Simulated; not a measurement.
# PdHgSe6Cs2, PBE +U: a self-consistent calculation at fixed positions

Program: an electronic-structure code (development build), plane waves with its own PAW datasets. The cell is a known structure type with other elements put in, at an estimated volume. It was generated, and needn't be a real material.

## Input

Lengths are in Å, energies in eV and positions fractional. Keys for the starting density, mixing and convergence are left out.

```yaml
crystal:
  lattice:
    - [0.0, 7.402445, 0.0]
    - [7.402445, 0.0, 0.0]
    - [3.701223, 3.701223, -5.415379]
  atoms:
    - { symbol: Pd, position: [0.0, 0.0, 0.0], spin: 1.0 }
    - { symbol: Hg, position: [0.5, 0.5, 0.0] }
    - { symbol: Se, position: [0.288, 0.288, 0.424] }
    - { symbol: Se, position: [0.712, 0.712, 0.576] }
    - { symbol: Cs, position: [0.75, 0.25, 0.5] }
    - { symbol: Cs, position: [0.25, 0.75, 0.5] }
    - { symbol: Se, position: [0.218, 0.218, 0.0] }
    - { symbol: Se, position: [0.218, 0.782, 0.0] }
    - { symbol: Se, position: [0.782, 0.782, 0.0] }
    - { symbol: Se, position: [0.782, 0.218, 0.0] }
kpoints:
  mp_grid: { grid: [3, 3, 4], shift: [0.0, 0.0, 0.5] }
magnetization:
  spin_polarized: true
scf:
  occupations: { method: cold, width: 0.1927 }
hamiltonian:
  pseudopotentials: { kind: paw }
  xc: pbe
  hubbard:
    sites: [{ species: Pd, l: d, u_eff: 1.05 }]
    projectors: all-electron-ortho-atomic
basis:
  ecutwfc: 420
```

## Result

- Free energy: -64941.7665 eV per cell, -6494.1766 eV per atom (its zero depends on the PAW datasets)
- Energy extrapolated to zero smearing: -64941.7642 eV per cell
- Valence electrons: 152
- k-points at the start of the run: 12
- Spin: collinear
- Total spin moment of the cell: about 2.0 μB

Electrons near each atom are the smooth valence density's integral over a sphere (radii in Å: Pd 1.40, Hg 1.40, Se 1.40, Cs 1.40). The spheres may overlap, only waves up to 11 Å⁻¹ are summed, and the values aren't ionic charges. The spin moments are the program's own, from other spheres that don't overlap.

| Atom | Electrons | Spin moment, μB |
|---|---|---|
| Pd 1 | 17.84 | 0.09 |
| Hg 2 | 18.87 | 0.03 |
| Se 3 | 15.01 | 0.07 |
| Se 4 | 15.01 | 0.07 |
| Cs 5 | 6.71 | 0.01 |
| Cs 6 | 6.71 | 0.01 |
| Se 7 | 14.94 | 0.20 |
| Se 8 | 14.95 | 0.19 |
| Se 9 | 14.94 | 0.20 |
| Se 10 | 14.95 | 0.19 |

Eigenvalues of the Hubbard occupation matrices (spin up; spin down):

- Pd 1 4d: 0.74 0.95 0.95 0.95 0.99; 0.74 0.92 0.92 0.94 0.98

Long-wave Fourier components of the smooth valence density, as its integral over the cell times exp(-iG·r), in electrons:

| h k l | d, Å | Re | Im |
|---|---|---|---|
| 0 1 0 | 6.111 | 3.12 | 0.00 |
| 1 0 0 | 6.111 | 3.12 | 0.00 |
| 0 1 1 | 6.111 | 3.12 | 0.00 |
| 1 0 1 | 6.111 | 3.12 | 0.00 |
| 0 0 1 | 5.415 | 51.1 | 0.00 |
| 1 -1 0 | 5.234 | 50.1 | 0.00 |
| 1 1 1 | 5.234 | 50.1 | 0.00 |
| 1 1 0 | 3.764 | 16.7 | 0.00 |
| 1 1 2 | 3.764 | 16.7 | 0.00 |
| 1 -1 1 | 3.764 | 16.7 | 0.00 |
| 1 -1 -1 | 3.764 | 16.7 | 0.00 |
| 0 2 1 | 3.701 | 15.7 | 0.00 |
| 2 0 1 | 3.701 | 15.7 | 0.00 |
| 0 1 2 | 3.245 | 23.2 | 0.00 |

This state isn't known to be the ground state.
